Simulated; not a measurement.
# Cu8O8, a composed functional: a self-consistent calculation at fixed positions

Program: an electronic-structure code (development build), plane waves with its own PAW datasets. The cell is a known structure type with other elements put in, at an estimated volume. It was generated, and needn't be a real material.

## Input

Lengths are in Å, energies in eV and positions fractional. Keys for the starting density, mixing and convergence are left out.

```yaml
crystal:
  lattice:
    - [-3.101116, 3.101116, 4.139965]
    - [3.101116, -3.101116, 4.139965]
    - [3.101116, 3.101116, -4.139965]
  atoms:
    - { symbol: Cu, position: [0.375, 0.125, 0.25] }
    - { symbol: Cu, position: [0.875, 0.125, 0.25] }
    - { symbol: Cu, position: [0.875, 0.125, 0.75] }
    - { symbol: Cu, position: [0.875, 0.625, 0.75] }
    - { symbol: O, position: [0.6008, 0.4176, 0.3428] }
    - { symbol: O, position: [0.1676, 0.3248, 0.3168] }
    - { symbol: O, position: [0.0748, 0.258, 0.6572] }
    - { symbol: O, position: [0.008, 0.8508, 0.6832] }
    - { symbol: O, position: [0.1492, 0.8324, 0.1572] }
    - { symbol: O, position: [0.5824, 0.9252, 0.1832] }
    - { symbol: O, position: [0.6752, 0.992, 0.8428] }
    - { symbol: O, position: [0.742, 0.3992, 0.8168] }
    - { symbol: Cu, position: [0.875, 0.625, 0.25] }
    - { symbol: Cu, position: [0.375, 0.625, 0.25] }
    - { symbol: Cu, position: [0.375, 0.625, 0.75] }
    - { symbol: Cu, position: [0.375, 0.125, 0.75] }
kpoints:
  mp_grid: { grid: [4, 4, 4], shift: [0.5, 0.5, 0.5] }
magnetization:
  spin_polarized: false
scf:
  occupations: { method: fermi_dirac }
  lower_state_search: "off"
hamiltonian:
  pseudopotentials: { kind: paw }
  xc:
    exchange: { pbe: { weight: 1.0, kappa: 0.788, mu: 0.1273 } }
    correlation: pbe
basis:
  ecutwfc: 420
```

## Result

- Free energy: -57146.5807 eV per cell, -3571.6613 eV per atom (its zero depends on the PAW datasets)
- Energy extrapolated to zero smearing: -57146.5089 eV per cell
- Valence electrons: 200
- k-points at the start of the run: 12
- Spin: not polarised

Electrons near each atom are the smooth valence density's integral over a sphere (radii in Å: Cu 1.40, O 0.95). The spheres may overlap, only waves up to 11 Å⁻¹ are summed, and the values aren't ionic charges.

| Atom | Electrons |
|---|---|
| Cu 1 | 19.91 |
| Cu 2 | 19.91 |
| Cu 3 | 19.91 |
| Cu 4 | 19.91 |
| O 5 | 5.65 |
| O 6 | 5.65 |
| O 7 | 5.65 |
| O 8 | 5.65 |
| O 9 | 5.65 |
| O 10 | 5.65 |
| O 11 | 5.65 |
| O 12 | 5.65 |
| Cu 13 | 18.54 |
| Cu 14 | 18.54 |
| Cu 15 | 18.54 |
| Cu 16 | 18.54 |

Long-wave Fourier components of the smooth valence density, as its integral over the cell times exp(-iG·r), in electrons:

| h k l | d, Å | Re | Im |
|---|---|---|---|
| 0 1 0 | 4.964 | 4.21 | -4.21 |
| 0 1 -1 | 4.964 | 4.21 | 4.21 |
| 1 0 0 | 4.964 | 4.21 | 4.21 |
| 1 0 -1 | 4.964 | 4.21 | -4.21 |
| 1 -1 1 | 3.101 | -8.06 | 0.00 |
| 1 -1 -1 | 3.101 | -8.06 | 0.00 |
| 0 2 -1 | 3.010 | 1.15 | 0.00 |
| 1 1 0 | 3.010 | 1.15 | 0.00 |
| 1 1 -2 | 3.010 | 1.15 | 0.00 |
| 2 0 -1 | 3.010 | 1.15 | 0.00 |
| 0 1 1 | 2.630 | 7.33 | 7.33 |
| 0 1 -2 | 2.630 | -10.6 | 10.6 |
| 1 0 1 | 2.630 | -10.6 | 10.6 |
| 1 0 -2 | 2.630 | 7.33 | 7.33 |

This state isn't known to be the ground state.
